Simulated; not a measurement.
# O2Ba4Cu4Bi4, PBE +U: a self-consistent calculation at fixed positions

Program: an electronic-structure code (development build), plane waves with its own PAW datasets. The cell is a known structure type with other elements put in, at an estimated volume. It was generated, and needn't be a real material.

## Input

Lengths are in Å, energies in eV and positions fractional. Keys for the starting density, mixing and convergence are left out.

```yaml
crystal:
  lattice:
    - [2.39528944, 4.14876292, 0.0]
    - [-2.39528944, 4.14876292, 0.0]
    - [0.0, 0.0, 20.0450274]
  atoms:
    - { symbol: O, position: [0.3333, 0.3334, 0.75] }
    - { symbol: O, position: [0.6666, 0.6667, 0.25] }
    - { symbol: Ba, position: [0.0, 0.0, 0.0] }
    - { symbol: Ba, position: [0.0, 0.0, 0.5] }
    - { symbol: Cu, position: [0.3333, 0.3334, 0.6499] }
    - { symbol: Cu, position: [0.6666, 0.6667, 0.1499] }
    - { symbol: Cu, position: [0.3333, 0.3334, 0.8501] }
    - { symbol: Cu, position: [0.6667, 0.6667, 0.3501] }
    - { symbol: Bi, position: [0.3333, 0.3334, 0.3883] }
    - { symbol: Bi, position: [0.6666, 0.6667, 0.8883] }
    - { symbol: Bi, position: [0.3333, 0.3334, 0.1117] }
    - { symbol: Bi, position: [0.6667, 0.6667, 0.6117] }
    - { symbol: Ba, position: [0.0, 0.0, 0.25] }
    - { symbol: Ba, position: [0.0, 0.0, 0.75] }
kpoints:
  mp_grid: { grid: [4, 4, 1], shift: [0.0, 0.0, 0.0] }
magnetization:
  spin_polarized: true
scf:
  occupations: { method: fermi_dirac }
hamiltonian:
  pseudopotentials: { kind: paw }
  xc: pbe
  hubbard:
    projectors: all-electron-ortho-atomic
    sites: [{ species: Cu, l: d, u: 5.97, j: 0.8 }]
basis:
  ecutwfc: 420
```

## Result

- Free energy: -101024.0695 eV per cell, -7216.0050 eV per atom (its zero depends on the PAW datasets)
- Energy extrapolated to zero smearing: -101023.9076 eV per cell
- Valence electrons: 188
- k-points at the start of the run: 10
- Spin: collinear, with every site's spin moment under 0.01 μB

Electrons near each atom are the smooth valence density's integral over a sphere (radii in Å: O 0.95, Ba 1.40, Cu 1.40, Bi 1.40). The spheres may overlap, only waves up to 11 Å⁻¹ are summed, and the values aren't ionic charges.

| Atom | Electrons |
|---|---|
| O 1 | 5.56 |
| O 2 | 5.56 |
| Ba 3 | 7.34 |
| Ba 4 | 7.34 |
| Cu 5 | 18.47 |
| Cu 6 | 18.47 |
| Cu 7 | 18.47 |
| Cu 8 | 18.47 |
| Bi 9 | 12.88 |
| Bi 10 | 12.88 |
| Bi 11 | 12.88 |
| Bi 12 | 12.88 |
| Ba 13 | 7.33 |
| Ba 14 | 7.33 |

Long-wave Fourier components of the smooth valence density, as its integral over the cell times exp(-iG·r), in electrons:

| h k l | d, Å | Re | Im |
|---|---|---|---|
| 0 0 2 | 10.023 | -25.3 | 0.00 |
| 0 0 4 | 5.011 | -62.7 | 0.00 |
| 0 1 0 | 4.149 | -37.5 | 0.02 |
| 1 0 0 | 4.149 | -37.4 | -0.01 |
| 1 1 0 | 4.149 | -37.4 | 0.01 |
| 0 1 1 | 4.063 | 31.6 | -0.01 |
| 0 1 -1 | 4.063 | -31.6 | 0.01 |
| 1 0 1 | 4.063 | 31.6 | 0.00 |
| 1 0 -1 | 4.063 | -31.6 | -0.01 |
| 1 1 1 | 4.063 | -31.6 | 0.00 |
| 1 1 -1 | 4.063 | 31.6 | -0.01 |
| 0 1 2 | 3.833 | 11.5 | 0.00 |
| 0 1 -2 | 3.833 | 11.5 | 0.00 |
| 1 0 2 | 3.833 | 11.5 | 0.01 |

This state isn't known to be the ground state.
